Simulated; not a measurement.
# Sn3Pr, PBE: a self-consistent calculation at fixed positions

Program: an electronic-structure code (development build), plane waves with its own PAW datasets. The cell is strained, with displaced atoms. It was generated, and needn't be a real material.

## Input

Lengths are in Å, energies in eV and positions fractional. Keys for the starting density, mixing and convergence are left out.

```yaml
crystal:
  lattice:
    - [4.782569, -0.069247, 0.082969]
    - [-0.069247, 4.678836, 0.008189]
    - [0.082969, 0.008189, 4.880564]
  atoms:
    - { symbol: Sn, position: [0.006092, 0.494864, 0.451226] }
    - { symbol: Sn, position: [0.506345, 0.955121, 0.482808] }
    - { symbol: Sn, position: [0.469587, 0.507423, 0.050987] }
    - { symbol: Pr, position: [0.030714, 0.045683, 0.029503] }
kpoints:
  mp_grid: { grid: [4, 4, 4], shift: [0.0, 0.5, 0.5] }
magnetization:
  spin_polarized: true
scf:
  occupations: { method: fermi_dirac }
hamiltonian:
  pseudopotentials: { kind: paw }
  xc: pbe
basis:
  ecutwfc: 420
```

## Result

- Free energy: -25008.6306 eV per cell, -6252.1576 eV per atom (its zero depends on the PAW datasets)
- Energy extrapolated to zero smearing: -25008.5389 eV per cell
- Valence electrons: 55
- k-points at the start of the run: 32
- Spin: collinear
- Total spin moment of the cell: about 2.3 μB

Electrons near each atom are the smooth valence density's integral over a sphere (radii in Å: Sn 1.40, Pr 1.40). The spheres may overlap, only waves up to 11 Å⁻¹ are summed, and the values aren't ionic charges. The spin moments are the program's own, from other spheres that don't overlap.

| Atom | Electrons | Spin moment, μB |
|---|---|---|
| Sn 1 | 12.29 | 0.01 |
| Sn 2 | 12.23 | 0.00 |
| Sn 3 | 12.30 | 0.01 |
| Pr 4 | 10.53 | 2.14 |

Long-wave Fourier components of the smooth valence density, as its integral over the cell times exp(-iG·r), in electrons:

| h k l | d, Å | Re | Im |
|---|---|---|---|
| 0 0 1 | 4.878 | -2.09 | -9.73 |
| 1 0 0 | 4.779 | -1.95 | -3.82 |
| 0 1 0 | 4.677 | -2.80 | 0.63 |
| 1 0 1 | 3.474 | -2.55 | -3.20 |
| 1 -1 0 | 3.393 | -2.24 | 6.21 |
| 0 1 1 | 3.383 | -2.47 | -0.26 |
| 0 1 -1 | 3.369 | -2.35 | -7.02 |
| 1 0 -1 | 3.357 | -0.92 | -2.69 |
| 1 1 0 | 3.295 | -3.10 | -3.74 |
| 1 -1 1 | 2.814 | 27.7 | -0.96 |
| 1 1 1 | 2.765 | 25.6 | 0.43 |
| 1 -1 -1 | 2.758 | 24.9 | -0.53 |
| 1 1 -1 | 2.697 | 25.4 | 0.63 |
| 0 0 2 | 2.439 | 20.9 | -0.25 |

This state isn't known to be the ground state. An open f shell has many self-consistent states, and a run often ends in a higher one.
